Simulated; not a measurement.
# C, PBE: a self-consistent calculation at fixed positions

Program: an electronic-structure code (development build), plane waves with its own PAW datasets. The system is an isolated atom, molecule or cluster in a periodic box.

## Input

Lengths are in Å, energies in eV and positions fractional. Keys for the starting density, mixing and convergence are left out.

```yaml
crystal:
  lattice:
    - [9.005247, 0.0, 0.0]
    - [0.0, 5.745754, 0.0]
    - [0.0, 0.0, 8.283504]
  atoms:
    - { symbol: C, position: [0.547929, 0.137696, 0.317974] }
kpoints:
  mp_grid: { grid: [1, 1, 1], shift: [0.0, 0.0, 0.0] }
magnetization:
  spin_polarized: false
scf:
  occupations: { method: fermi_dirac }
  lower_state_search: "off"
hamiltonian:
  pseudopotentials: { kind: paw }
  xc: pbe
basis:
  ecutwfc: 420
```

## Result

- Free energy: -242.0724 eV per cell, -242.0724 eV per atom (its zero depends on the PAW datasets)
- Energy extrapolated to zero smearing: -241.8818 eV per cell
- Valence electrons: 4
- k-points at the start of the run: 1
- Spin: not polarised

Electrons near each atom are the smooth valence density's integral over a sphere (radii in Å: C 1.06). The spheres may overlap, only waves up to 11 Å⁻¹ are summed, and the values aren't ionic charges.

| Atom | Electrons |
|---|---|
| C 1 | 2.86 |

Long-wave Fourier components of the smooth valence density, as its integral over the cell times exp(-iG·r), in electrons:

| h k l | d, Å | Re | Im |
|---|---|---|---|
| 1 0 0 | 9.005 | -3.52 | 1.09 |
| 0 0 1 | 8.284 | -1.50 | -3.31 |
| 1 0 1 | 6.096 | 2.24 | 2.51 |
| 1 0 -1 | 6.096 | 0.42 | -3.33 |
| 0 1 0 | 5.746 | 2.15 | -2.52 |
| 1 1 0 | 4.844 | -1.21 | 2.83 |
| 1 -1 0 | 4.844 | -2.60 | -1.64 |
| 0 1 1 | 4.721 | -2.92 | -0.83 |
| 0 1 -1 | 4.721 | 1.29 | 2.75 |
| 2 0 0 | 4.503 | 2.42 | -1.66 |
| 1 1 1 | 4.181 | 2.82 | -0.06 |
| 1 1 -1 | 4.181 | -1.90 | -2.08 |
| 1 -1 1 | 4.181 | -0.39 | 2.79 |
| 1 -1 -1 | 4.181 | 2.36 | -1.54 |

This state isn't known to be the ground state.
